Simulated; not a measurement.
# Ir6Hf2B8, a composed functional: a self-consistent calculation at fixed positions

Program: an electronic-structure code (development build), plane waves with its own PAW datasets. The cell is strained, with displaced atoms. It was generated, and needn't be a real material.

## Input

Lengths are in Å, energies in eV and positions fractional. Keys for the starting density, mixing and convergence are left out.

```yaml
crystal:
  lattice:
    - [7.42823, -0.130068, 0.037928]
    - [-3.826757, 6.410195, -0.087435]
    - [0.017522, -0.036526, 3.531799]
  atoms:
    - { symbol: Ir, position: [0.076142, 0.321408, 0.243827] }
    - { symbol: Ir, position: [0.753517, 0.077398, 0.753986] }
    - { symbol: Ir, position: [0.668734, 0.740182, 0.274154] }
    - { symbol: Ir, position: [0.927503, 0.666268, 0.780213] }
    - { symbol: Ir, position: [0.259589, 0.931461, 0.268858] }
    - { symbol: Ir, position: [0.330831, 0.259769, 0.70483] }
    - { symbol: Hf, position: [0.346949, 0.671236, 0.769446] }
    - { symbol: Hf, position: [0.671669, 0.337377, 0.248431] }
    - { symbol: B, position: [0.00584, 0.999641, 0.052412] }
    - { symbol: B, position: [0.997561, 0.998983, 0.498426] }
    - { symbol: B, position: [0.395841, 0.447713, 0.237412] }
    - { symbol: B, position: [0.955062, 0.397524, 0.741913] }
    - { symbol: B, position: [0.546202, 0.949192, 0.240259] }
    - { symbol: B, position: [0.618884, 0.57371, 0.771272] }
    - { symbol: B, position: [0.040098, 0.603422, 0.24746] }
    - { symbol: B, position: [0.455145, 0.036867, 0.752043] }
kpoints:
  mp_grid: { grid: [3, 3, 5], shift: [0.0, 0.0, 0.0] }
magnetization:
  spin_polarized: false
scf:
  occupations: { method: tetrahedron }
  lower_state_search: "off"
hamiltonian:
  pseudopotentials: { kind: paw }
  xc: { exchange: rpw86, correlation: lyp }
basis:
  ecutwfc: 420
```

## Result

- Free energy: -104818.2960 eV per cell, -6551.1435 eV per atom (its zero depends on the PAW datasets)
- Valence electrons: 178
- k-points at the start of the run: 23
- Spin: not polarised

Electrons near each atom are the smooth valence density's integral over a sphere (radii in Å: Ir 1.40, Hf 1.40, B 1.15). The spheres may overlap, only waves up to 11 Å⁻¹ are summed, and the values aren't ionic charges.

| Atom | Electrons |
|---|---|
| Ir 1 | 16.59 |
| Ir 2 | 16.62 |
| Ir 3 | 16.71 |
| Ir 4 | 16.69 |
| Ir 5 | 16.62 |
| Ir 6 | 16.52 |
| Hf 7 | 24.33 |
| Hf 8 | 24.30 |
| B 9 | 3.32 |
| B 10 | 3.37 |
| B 11 | 3.58 |
| B 12 | 3.43 |
| B 13 | 3.42 |
| B 14 | 3.59 |
| B 15 | 3.43 |
| B 16 | 3.40 |

Long-wave Fourier components of the smooth valence density, as its integral over the cell times exp(-iG·r), in electrons:

| h k l | d, Å | Re | Im |
|---|---|---|---|
| 1 -1 0 | 6.508 | -8.90 | 1.10 |
| 0 1 0 | 6.341 | -11.2 | -0.12 |
| 1 0 0 | 6.311 | -11.8 | 1.34 |
| 1 -2 0 | 3.730 | 7.97 | 1.31 |
| 2 -1 0 | 3.712 | 9.63 | -3.41 |
| 1 1 0 | 3.619 | 9.41 | -4.94 |
| 0 0 1 | 3.531 | -0.54 | -1.25 |
| 2 -2 0 | 3.254 | -30.7 | 3.74 |
| 0 2 0 | 3.171 | -29.2 | -0.70 |
| 2 0 0 | 3.156 | -26.7 | 3.31 |
| 1 -1 1 | 3.129 | -23.6 | 1.41 |
| 0 1 -1 | 3.113 | 15.0 | 4.26 |
| 1 0 -1 | 3.085 | -13.5 | 2.88 |
| 1 -1 -1 | 3.079 | 14.2 | 2.68 |

This state isn't known to be the ground state.
